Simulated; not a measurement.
# OC2NH5, a composed functional: a self-consistent calculation at fixed positions

Program: an electronic-structure code (development build), plane waves with its own PAW datasets. The system is an isolated atom, molecule or cluster in a periodic box.

## Input

Lengths are in Å, energies in eV and positions fractional. Keys for the starting density, mixing and convergence are left out.

```yaml
crystal:
  lattice:
    - [10.634992, 0.0, 0.0]
    - [0.0, 10.571352, 0.0]
    - [0.0, 0.0, 11.998998]
  atoms:
    - { symbol: O, position: [0.568371313, 0.497036752, 0.643430369] }
    - { symbol: C, position: [0.466259201, 0.479017171, 0.562613592] }
    - { symbol: C, position: [0.500721299, 0.55049661, 0.459870231] }
    - { symbol: "N", position: [0.59822046, 0.534552024, 0.406182307] }
    - { symbol: H, position: [0.563204508, 0.589564145, 0.663607289] }
    - { symbol: H, position: [0.45938458, 0.381822067, 0.542269704] }
    - { symbol: H, position: [0.379537262, 0.509443449, 0.598896776] }
    - { symbol: H, position: [0.429904459, 0.618177933, 0.426513428] }
    - { symbol: H, position: [0.620462738, 0.593244713, 0.336392711] }
kpoints:
  mp_grid: { grid: [1, 1, 1], shift: [0, 0, 0] }
magnetization:
  spin_polarized: false
scf:
  occupations: { method: cold, width: 0.0216 }
hamiltonian:
  pseudopotentials: { kind: paw }
  xc: { preset: r2scan0, exx: 0.213 }
basis:
  ecutwfc: 500
```

## Result

- Free energy: -1534.2281 eV per cell, -170.4698 eV per atom (its zero depends on the PAW datasets)
- Valence electrons: 24
- k-points at the start of the run: 1
- Spin: not polarised

Electrons near each atom are the smooth valence density's integral over a sphere (radii in Å: O 0.95, C 1.06, N 1.02, H 0.66). The spheres may overlap, only waves up to 11 Å⁻¹ are summed, and the values aren't ionic charges.

| Atom | Electrons |
|---|---|
| O 1 | 5.90 |
| C 2 | 4.79 |
| C 3 | 4.96 |
| N 4 | 5.44 |
| H 5 | 0.96 |
| H 6 | 0.92 |
| H 7 | 0.92 |
| H 8 | 0.87 |
| H 9 | 0.87 |

Long-wave Fourier components of the smooth valence density, as its integral over the cell times exp(-iG·r), in electrons:

| h k l | d, Å | Re | Im |
|---|---|---|---|
| 0 0 1 | 11.999 | -18.6 | 2.83 |
| 1 0 0 | 10.635 | -20.8 | 4.40 |
| 0 1 0 | 10.571 | -22.1 | 2.48 |
| 1 0 1 | 7.959 | 16.6 | -5.51 |
| 1 0 -1 | 7.959 | 15.9 | 0.15 |
| 0 1 1 | 7.932 | 18.7 | -4.82 |
| 0 1 -1 | 7.932 | 15.5 | 1.04 |
| 1 1 0 | 7.497 | 18.2 | -6.28 |
| 1 -1 0 | 7.497 | 20.1 | -2.19 |
| 1 1 1 | 6.358 | -15.9 | 7.38 |
| 1 1 -1 | 6.358 | -12.6 | 1.00 |
| 1 -1 1 | 6.358 | -14.5 | 3.63 |
| 1 -1 -1 | 6.358 | -16.5 | -1.52 |
| 0 0 2 | 6.000 | 6.77 | -2.48 |

This state isn't known to be the ground state.
